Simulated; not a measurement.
# Sr2RuO4, PBE: a self-consistent calculation at fixed positions

Program: an electronic-structure code (development build), plane waves with its own PAW datasets. The cell is a slab in vacuum. It was generated, and needn't be a real material.

## Input

Lengths are in Å, energies in eV and positions fractional. Keys for the starting density, mixing and convergence are left out.

```yaml
crystal:
  lattice:
    - [3.894625, 0.0, 0.0]
    - [1.811185, -6.719456, 0.0]
    - [0.0, 0.0, 17.89159675]
  atoms:
    - { symbol: Sr, position: [0.017849, 0.859171, 0.5893246] }
    - { symbol: Sr, position: [0.748446, 0.402122, 0.52139453] }
    - { symbol: Ru, position: [0.408311, 0.045792, 0.44456404] }
    - { symbol: O, position: [0.440484, 0.098596, 0.56632607] }
    - { symbol: O, position: [0.969094, 0.030491, 0.45023559] }
    - { symbol: O, position: [0.332798, 0.336184, 0.4106754] }
    - { symbol: O, position: [0.577861, 0.746635, 0.48390682] }
kpoints:
  mp_grid: { grid: [5, 3, 1], shift: [0.0, 0.5, 0.0] }
magnetization:
  spin_polarized: false
scf:
  occupations: { method: fermi_dirac }
hamiltonian:
  pseudopotentials: { kind: paw }
  xc: pbe
basis:
  ecutwfc: 420
efield:
  axis: 3
  dipole_correction: true
```

## Result

- Free energy: -15235.2120 eV per cell, -2176.4589 eV per atom (its zero depends on the PAW datasets)
- Energy extrapolated to zero smearing: -15235.1031 eV per cell
- Valence electrons: 60
- k-points at the start of the run: 8
- Spin: not polarised

Electrons near each atom are the smooth valence density's integral over a sphere (radii in Å: Sr 1.40, Ru 1.40, O 0.95). The spheres may overlap, only waves up to 11 Å⁻¹ are summed, and the values aren't ionic charges.

| Atom | Electrons |
|---|---|
| Sr 1 | 8.02 |
| Sr 2 | 8.02 |
| Ru 3 | 15.40 |
| O 4 | 5.52 |
| O 5 | 5.72 |
| O 6 | 5.42 |
| O 7 | 5.52 |

Long-wave Fourier components of the smooth valence density, as its integral over the cell times exp(-iG·r), in electrons:

| h k l | d, Å | Re | Im |
|---|---|---|---|
| 0 0 1 | 17.892 | -54.7 | -2.24 |
| 0 0 2 | 8.946 | 40.9 | 4.87 |
| 0 1 0 | 6.720 | 19.1 | -6.03 |
| 0 1 1 | 6.290 | -22.2 | 4.67 |
| 0 1 -1 | 6.290 | -12.3 | 6.39 |
| 0 0 3 | 5.964 | -23.2 | -7.48 |
| 0 1 2 | 5.373 | 19.9 | -1.54 |
| 0 1 -2 | 5.373 | 4.46 | -6.49 |
| 0 0 4 | 4.473 | 6.58 | 9.31 |
| 0 1 3 | 4.460 | -12.6 | -3.46 |
| 0 1 -3 | 4.460 | 2.06 | 6.76 |
| 1 0 0 | 3.760 | -10.6 | -3.79 |
| 0 1 4 | 3.723 | 2.44 | 9.45 |
| 0 1 -4 | 3.723 | -5.99 | -7.21 |

This state isn't known to be the ground state.
